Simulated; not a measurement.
# CoCd2Li3O6, LDA +U: a self-consistent calculation at fixed positions

Program: an electronic-structure code (development build), plane waves with its own PAW datasets. The cell is a known structure type with other elements put in, at an estimated volume. It was generated, and needn't be a real material.

## Input

Lengths are in Å, energies in eV and positions fractional. Keys for the starting density, mixing and convergence are left out.

```yaml
crystal:
  lattice:
    - [2.61066675, 4.51000349, 0.0]
    - [2.61066675, -4.51000349, 0.0]
    - [1.78970117, 0.0, -4.93054054]
  atoms:
    - { symbol: Co, position: [0.0, 0.0, 0.0], spin: 3.0 }
    - { symbol: Cd, position: [0.66744, 0.33256, 0.0], spin: 0.0 }
    - { symbol: Cd, position: [0.33256, 0.66744, 0.0], spin: 0.0 }
    - { symbol: Li, position: [0.5, 0.5, 0.5], spin: 0.0 }
    - { symbol: Li, position: [0.8322, 0.1678, 0.5], spin: 0.0 }
    - { symbol: Li, position: [0.1678, 0.8322, 0.5], spin: 0.0 }
    - { symbol: O, position: [0.6362, 0.9292, 0.2153], spin: 0.0 }
    - { symbol: O, position: [0.0708, 0.3638, 0.7847], spin: 0.0 }
    - { symbol: O, position: [0.3638, 0.0708, 0.7847], spin: 0.0 }
    - { symbol: O, position: [0.9292, 0.6362, 0.2153], spin: 0.0 }
    - { symbol: O, position: [0.7788, 0.7788, 0.7946], spin: 0.0 }
    - { symbol: O, position: [0.2212, 0.2212, 0.2054], spin: 0.0 }
kpoints:
  mp_grid: { grid: [4, 4, 4], shift: [0.0, 0.0, 0.0] }
magnetization:
  spin_polarized: true
scf:
  occupations: { method: cold, width: 0.0412 }
hamiltonian:
  pseudopotentials: { kind: paw }
  xc: lda
  hubbard: { projectors: atomic, sites: [{ species: Co, l: d, u_eff: 5.64 }] }
basis:
  ecutwfc: 420
```

## Result

- Free energy: -25230.9577 eV per cell, -2102.5798 eV per atom (its zero depends on the PAW datasets)
- Energy extrapolated to zero smearing: -25230.9579 eV per cell
- Valence electrons: 102
- k-points at the start of the run: 24
- Spin: collinear
- Total spin moment of the cell: about 1.5 μB

Electrons near each atom are the smooth valence density's integral over a sphere (radii in Å: Co 1.39, Cd 1.40, Li 1.40, O 0.95). The spheres may overlap, only waves up to 11 Å⁻¹ are summed, and the values aren't ionic charges. The spin moments are the program's own, from other spheres that don't overlap.

| Atom | Electrons | Spin moment, μB |
|---|---|---|
| Co 1 | 18.62 | 0.98 |
| Cd 2 | 19.33 | 0.04 |
| Cd 3 | 19.33 | 0.04 |
| Li 4 | 2.99 | 0.00 |
| Li 5 | 2.95 | 0.00 |
| Li 6 | 2.95 | 0.00 |
| O 7 | 5.67 | 0.04 |
| O 8 | 5.67 | 0.04 |
| O 9 | 5.67 | 0.04 |
| O 10 | 5.67 | 0.04 |
| O 11 | 5.67 | 0.06 |
| O 12 | 5.67 | 0.06 |

Eigenvalues of the Hubbard occupation matrices (spin up; spin down):

- Co 1 3d: 0.67 0.69 0.99 1.00 1.00; 0.24 0.56 0.58 0.99 0.99

Long-wave Fourier components of the smooth valence density, as its integral over the cell times exp(-iG·r), in electrons:

| h k l | d, Å | Re | Im |
|---|---|---|---|
| 0 0 1 | 4.931 | 49.3 | 0.00 |
| 1 -1 0 | 4.510 | 2.73 | 0.00 |
| 0 1 0 | 4.311 | 2.76 | 0.00 |
| 1 0 0 | 4.311 | 2.76 | 0.00 |
| 0 1 1 | 3.871 | 1.67 | 0.00 |
| 1 0 1 | 3.871 | 1.67 | 0.00 |
| 1 -1 1 | 3.328 | -0.08 | 0.00 |
| 1 -1 -1 | 3.328 | -0.08 | 0.00 |
| 0 1 -1 | 2.850 | -1.82 | 0.00 |
| 1 0 -1 | 2.850 | -1.82 | 0.00 |
| 1 1 1 | 2.575 | 28.6 | 0.00 |
| 1 -2 0 | 2.564 | 28.6 | 0.00 |
| 2 -1 0 | 2.564 | 28.6 | 0.00 |
| 0 1 2 | 2.485 | -3.51 | 0.00 |

This state isn't known to be the ground state.
